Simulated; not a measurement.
# Na2Gd2S4, PBE +U: a self-consistent calculation at fixed positions

Program: an electronic-structure code (development build), plane waves with its own PAW datasets. The cell matches entry 4004089 of the Crystallography Open Database, at 0.982 times its volume per atom.

## Input

Lengths are in Å, energies in eV and positions fractional. Keys for the starting density, mixing and convergence are left out.

```yaml
crystal:
  lattice:
    - [1.99489607, 1.15175192, 6.60044242]
    - [-3.98979215, 2.30350384, 13.20088484]
    - [0.0, -2.30351378, 6.60044242]
  atoms:
    - { symbol: Na, position: [0.0, 0.0, 0.0] }
    - { symbol: Na, position: [0.0, 0.5, 0.0] }
    - { symbol: Gd, position: [0.5, 0.25, 0.5] }
    - { symbol: Gd, position: [0.5, 0.75, 0.5] }
    - { symbol: S, position: [0.24472, 0.12236, 0.24472] }
    - { symbol: S, position: [0.24472, 0.62236, 0.24472] }
    - { symbol: S, position: [0.75528, 0.37764, 0.75528] }
    - { symbol: S, position: [0.75528, 0.87764, 0.75528] }
kpoints:
  mp_grid: { grid: [5, 3, 5], shift: [0.5, 0.5, 0.5] }
magnetization:
  spin_polarized: true
scf:
  occupations: { method: fermi_dirac }
hamiltonian:
  pseudopotentials: { kind: paw }
  xc: pbe
  hubbard:
    projectors: all-electron-ortho-atomic
    sites: [{ species: Gd, l: f, u_eff: 6.74 }]
basis:
  ecutwfc: 420
```

## Result

- Free energy: -25259.8033 eV per cell, -3157.4754 eV per atom (its zero depends on the PAW datasets)
- Energy extrapolated to zero smearing: -25259.8033 eV per cell
- Valence electrons: 78
- k-points at the start of the run: 38 (the crystal's symmetry wasn't imposed)
- Spin: collinear
- Total spin moment of the cell: about 0.0 μB

Electrons near each atom are the smooth valence density's integral over a sphere (radii in Å: Na 1.40, Gd 1.40, S 1.32). The spheres may overlap, only waves up to 11 Å⁻¹ are summed, and the values aren't ionic charges. The spin moments are the program's own, from other spheres that don't overlap.

| Atom | Electrons | Spin moment, μB |
|---|---|---|
| Na 1 | 8.28 | 0.00 |
| Na 2 | 8.28 | 0.00 |
| Gd 3 | 15.66 | -6.98 |
| Gd 4 | 15.66 | 6.98 |
| S 5 | 5.41 | 0.01 |
| S 6 | 5.41 | -0.01 |
| S 7 | 5.41 | 0.01 |
| S 8 | 5.41 | -0.01 |

Long-wave Fourier components of the smooth valence density, as its integral over the cell times exp(-iG·r), in electrons:

| h k l | d, Å | Re | Im |
|---|---|---|---|
| 1 2 1 | 6.600 | -16.7 | 0.00 |
| 0 0 1 | 3.404 | -8.42 | 0.00 |
| 0 2 0 | 3.404 | -8.42 | 0.00 |
| 1 0 0 | 3.404 | -8.42 | 0.00 |
| 2 4 2 | 3.300 | 24.0 | 0.00 |
| 1 2 0 | 3.262 | 23.6 | 0.00 |
| 1 0 1 | 3.262 | 23.6 | 0.00 |
| 0 2 1 | 3.262 | 23.6 | 0.00 |
| 1 2 2 | 2.833 | 42.3 | 0.00 |
| 1 4 1 | 2.833 | 42.3 | 0.00 |
| 2 2 1 | 2.833 | 42.3 | 0.00 |
| 2 4 1 | 2.604 | -4.24 | 0.00 |
| 2 2 2 | 2.604 | -4.24 | 0.00 |
| 1 4 2 | 2.604 | -4.24 | 0.00 |

This state isn't known to be the ground state.
